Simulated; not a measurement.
# S4O8, a composed functional: a self-consistent calculation at fixed positions

Program: an electronic-structure code (development build), plane waves with its own PAW datasets. The cell is a slab in vacuum. It was generated, and needn't be a real material.

## Input

Lengths are in Å, energies in eV and positions fractional. Keys for the starting density, mixing and convergence are left out.

```yaml
crystal:
  lattice:
    - [5.871054, 0.0, 0.0]
    - [0.04766, -4.209257, 0.0]
    - [0.0, 0.0, 24.88917657]
  atoms:
    - { symbol: S, position: [0.005844, 0.992764, 0.34898489] }
    - { symbol: S, position: [0.032392, 0.99782, 0.52340221] }
    - { symbol: S, position: [0.520359, 0.496831, 0.43489528] }
    - { symbol: S, position: [0.542703, 0.490537, 0.61152697] }
    - { symbol: O, position: [0.884846, 0.274152, 0.34151391] }
    - { symbol: O, position: [0.886455, 0.245498, 0.51484161] }
    - { symbol: O, position: [0.145884, 0.973719, 0.39770012] }
    - { symbol: O, position: [0.177471, 0.97361, 0.56896481] }
    - { symbol: O, position: [0.655458, 0.757506, 0.4292055] }
    - { symbol: O, position: [0.684372, 0.762417, 0.60300149] }
    - { symbol: O, position: [0.366957, 0.461148, 0.48306695] }
    - { symbol: O, position: [0.416602, 0.448631, 0.65848609] }
kpoints:
  mp_grid: { grid: [3, 4, 1], shift: [0.0, 0.5, 0.0] }
magnetization:
  spin_polarized: false
scf:
  occupations: { method: fermi_dirac }
  lower_state_search: "off"
hamiltonian:
  pseudopotentials: { kind: paw }
  xc: { exchange: r2scan, correlation: pbesol }
efield:
  axis: 3
  dipole_correction: true
  amplitude: -0.075
basis:
  ecutwfc: 500
```

## Result

- Free energy: -8182.7029 eV per cell, -681.8919 eV per atom (its zero depends on the PAW datasets)
- Energy extrapolated to zero smearing: -8182.6994 eV per cell
- Valence electrons: 72
- k-points at the start of the run: 6
- Spin: not polarised

Electrons near each atom are the smooth valence density's integral over a sphere (radii in Å: S 1.32, O 0.95). The spheres may overlap, only waves up to 11 Å⁻¹ are summed, and the values aren't ionic charges.

| Atom | Electrons |
|---|---|
| S 1 | 7.94 |
| S 2 | 8.35 |
| S 3 | 7.84 |
| S 4 | 8.04 |
| O 5 | 5.99 |
| O 6 | 6.05 |
| O 7 | 5.85 |
| O 8 | 5.93 |
| O 9 | 6.02 |
| O 10 | 5.91 |
| O 11 | 5.78 |
| O 12 | 5.95 |

Long-wave Fourier components of the smooth valence density, as its integral over the cell times exp(-iG·r), in electrons:

| h k l | d, Å | Re | Im |
|---|---|---|---|
| 0 0 1 | 24.889 | -58.0 | -2.47 |
| 0 0 2 | 12.445 | 26.0 | 2.40 |
| 0 0 3 | 8.296 | 2.70 | -0.03 |
| 0 0 4 | 6.222 | -13.2 | -2.00 |
| 1 0 0 | 5.871 | 0.43 | 1.39 |
| 1 0 1 | 5.714 | 2.52 | -12.4 |
| 1 0 -1 | 5.714 | -2.63 | 11.2 |
| 1 0 2 | 5.309 | -2.24 | 10.2 |
| 1 0 -2 | 5.309 | 1.76 | -12.7 |
| 0 0 5 | 4.978 | 7.27 | 1.56 |
| 1 0 3 | 4.792 | -2.12 | 4.71 |
| 1 0 -3 | 4.792 | 0.07 | 0.83 |
| 1 0 4 | 4.270 | 6.75 | -21.0 |
| 1 0 -4 | 4.270 | 1.19 | 14.9 |

This state isn't known to be the ground state.
